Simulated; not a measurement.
# C4GeH12, r2SCAN: a self-consistent calculation at fixed positions

Program: an electronic-structure code (development build), plane waves with its own PAW datasets. The system is an isolated atom, molecule or cluster in a periodic box.

## Input

Lengths are in Å, energies in eV and positions fractional. Keys for the starting density, mixing and convergence are left out.

```yaml
crystal:
  lattice:
    - [15.630052, 0.0, 0.0]
    - [0.0, 15.395722, 0.0]
    - [0.0, 0.0, 16.671683]
  atoms:
    - { symbol: C, position: [0.431757456, 0.571000247, 0.555422379] }
    - { symbol: C, position: [0.49136794, 0.497970873, 0.574916674] }
    - { symbol: C, position: [0.481915258, 0.433198484, 0.506431228] }
    - { symbol: Ge, position: [0.526833385, 0.487255148, 0.40454734] }
    - { symbol: C, position: [0.579421232, 0.527739307, 0.595679214] }
    - { symbol: H, position: [0.374821277, 0.549626837, 0.523491591] }
    - { symbol: H, position: [0.470241613, 0.619473779, 0.520004163] }
    - { symbol: H, position: [0.412233758, 0.600392982, 0.611951359] }
    - { symbol: H, position: [0.464113971, 0.460737, 0.626873559] }
    - { symbol: H, position: [0.527052212, 0.380526221, 0.516082881] }
    - { symbol: H, position: [0.425406188, 0.411940068, 0.491987369] }
    - { symbol: H, position: [0.448636104, 0.513186996, 0.351402783] }
    - { symbol: H, position: [0.577481677, 0.558689957, 0.423357984] }
    - { symbol: H, position: [0.581356902, 0.419231956, 0.359364646] }
    - { symbol: H, position: [0.597915809, 0.582547279, 0.549823192] }
    - { symbol: H, position: [0.591728784, 0.550202006, 0.648597217] }
    - { symbol: H, position: [0.625178723, 0.477236027, 0.586020576] }
kpoints:
  mp_grid: { grid: [1, 1, 1], shift: [0.0, 0.0, 0.0] }
magnetization:
  spin_polarized: false
scf:
  occupations: { method: methfessel_paxton, width: 0.0202 }
  lower_state_search: "off"
hamiltonian:
  pseudopotentials: { kind: paw }
  xc: r2scan
basis:
  ecutwfc: 500
```

## Result

- Free energy: -5501.1707 eV per cell, -323.5983 eV per atom (its zero depends on the PAW datasets)
- Energy extrapolated to zero smearing: -5501.1707 eV per cell
- Valence electrons: 42
- k-points at the start of the run: 1
- Spin: not polarised

Electrons near each atom are the smooth valence density's integral over a sphere (radii in Å: C 1.06, Ge 1.40, H 0.66). The spheres may overlap, only waves up to 11 Å⁻¹ are summed, and the values aren't ionic charges.

| Atom | Electrons |
|---|---|
| C 1 | 4.66 |
| C 2 | 4.76 |
| C 3 | 4.61 |
| Ge 4 | 13.71 |
| C 5 | 4.78 |
| H 6 | 0.89 |
| H 7 | 0.84 |
| H 8 | 0.89 |
| H 9 | 0.86 |
| H 10 | 0.89 |
| H 11 | 1.04 |
| H 12 | 0.68 |
| H 13 | 0.80 |
| H 14 | 0.69 |
| H 15 | 0.79 |
| H 16 | 1.05 |
| H 17 | 0.91 |

Long-wave Fourier components of the smooth valence density, as its integral over the cell times exp(-iG·r), in electrons:

| h k l | d, Å | Re | Im |
|---|---|---|---|
| 0 0 1 | 16.672 | -35.6 | -1.09 |
| 1 0 0 | 15.630 | -38.7 | 2.44 |
| 0 1 0 | 15.396 | -39.1 | 0.36 |
| 1 0 1 | 11.403 | 33.6 | 0.08 |
| 1 0 -1 | 11.403 | 31.9 | -3.20 |
| 0 1 1 | 11.311 | 30.7 | 1.13 |
| 0 1 -1 | 11.311 | 35.2 | -1.64 |
| 1 1 0 | 10.968 | 36.6 | -2.52 |
| 1 -1 0 | 10.968 | 35.4 | -2.62 |
| 1 1 1 | 9.163 | -29.7 | -0.41 |
| 1 1 -1 | 9.163 | -32.1 | 3.63 |
| 1 -1 1 | 9.163 | -32.6 | 0.08 |
| 1 -1 -1 | 9.163 | -27.2 | 3.59 |
| 0 0 2 | 8.336 | 19.7 | 0.97 |

This state isn't known to be the ground state.
